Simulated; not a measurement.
# CsI2Br2, r2SCAN: a self-consistent calculation at fixed positions

Program: an electronic-structure code (development build), plane waves with its own PAW datasets. The system is an isolated atom, molecule or cluster in a periodic box.

## Input

Lengths are in Å, energies in eV and positions fractional. Keys for the starting density, mixing and convergence are left out.

```yaml
crystal:
  lattice:
    - [13.884215, 0.0, 0.0]
    - [0.0, 13.62357, 0.0]
    - [0.0, 0.0, 12.97189]
  atoms:
    - { symbol: Cs, position: [0.450380849, 0.514111279, 0.563272575] }
    - { symbol: I, position: [0.711407461, 0.562217226, 0.649341531] }
    - { symbol: I, position: [0.288592539, 0.705886131, 0.691110481] }
    - { symbol: Br, position: [0.393257312, 0.294113869, 0.638088378] }
    - { symbol: Br, position: [0.445682176, 0.536328912, 0.308889519] }
kpoints:
  mp_grid: { grid: [1, 1, 1], shift: [0.0, 0.0, 0.0] }
magnetization:
  spin_polarized: true
scf:
  occupations: { method: fermi_dirac, width: 0.0317 }
hamiltonian:
  pseudopotentials: { kind: paw }
  xc: r2scan
basis:
  ecutwfc: 500
```

## Result

- Free energy: -26327.1257 eV per cell, -5265.4251 eV per atom (its zero depends on the PAW datasets)
- Energy extrapolated to zero smearing: -26327.0978 eV per cell
- Valence electrons: 57
- k-points at the start of the run: 1
- Spin: collinear
- Total spin moment of the cell: about 3.0 μB

Electrons near each atom are the smooth valence density's integral over a sphere (radii in Å: Cs 1.40, I 1.40, Br 1.40). The spheres may overlap, only waves up to 11 Å⁻¹ are summed, and the values aren't ionic charges. The spin moments are the program's own, from other spheres that don't overlap.

| Atom | Electrons | Spin moment, μB |
|---|---|---|
| Cs 1 | 6.70 | 0.00 |
| I 2 | 14.92 | 0.76 |
| I 3 | 14.92 | 0.75 |
| Br 4 | 5.90 | 0.51 |
| Br 5 | 5.88 | 0.53 |

Long-wave Fourier components of the smooth valence density, as its integral over the cell times exp(-iG·r), in electrons:

| h k l | d, Å | Re | Im |
|---|---|---|---|
| 1 0 0 | 13.884 | -27.5 | -9.07 |
| 0 1 0 | 13.624 | -36.4 | 17.8 |
| 0 0 1 | 12.972 | -30.0 | 30.6 |
| 1 1 0 | 9.724 | 25.2 | -6.77 |
| 1 -1 0 | 9.724 | 13.5 | -2.24 |
| 1 0 1 | 9.479 | 19.8 | -5.64 |
| 1 0 -1 | 9.479 | 12.0 | 9.67 |
| 0 1 1 | 9.394 | 7.53 | -20.5 |
| 0 1 -1 | 9.394 | 34.1 | 8.11 |
| 1 1 1 | 7.781 | -4.00 | 11.0 |
| 1 1 -1 | 7.781 | -19.0 | -4.30 |
| 1 -1 1 | 7.781 | -4.14 | -0.43 |
| 1 -1 -1 | 7.781 | -19.6 | 6.73 |
| 2 0 0 | 6.942 | -15.1 | 13.7 |

This state isn't known to be the ground state.
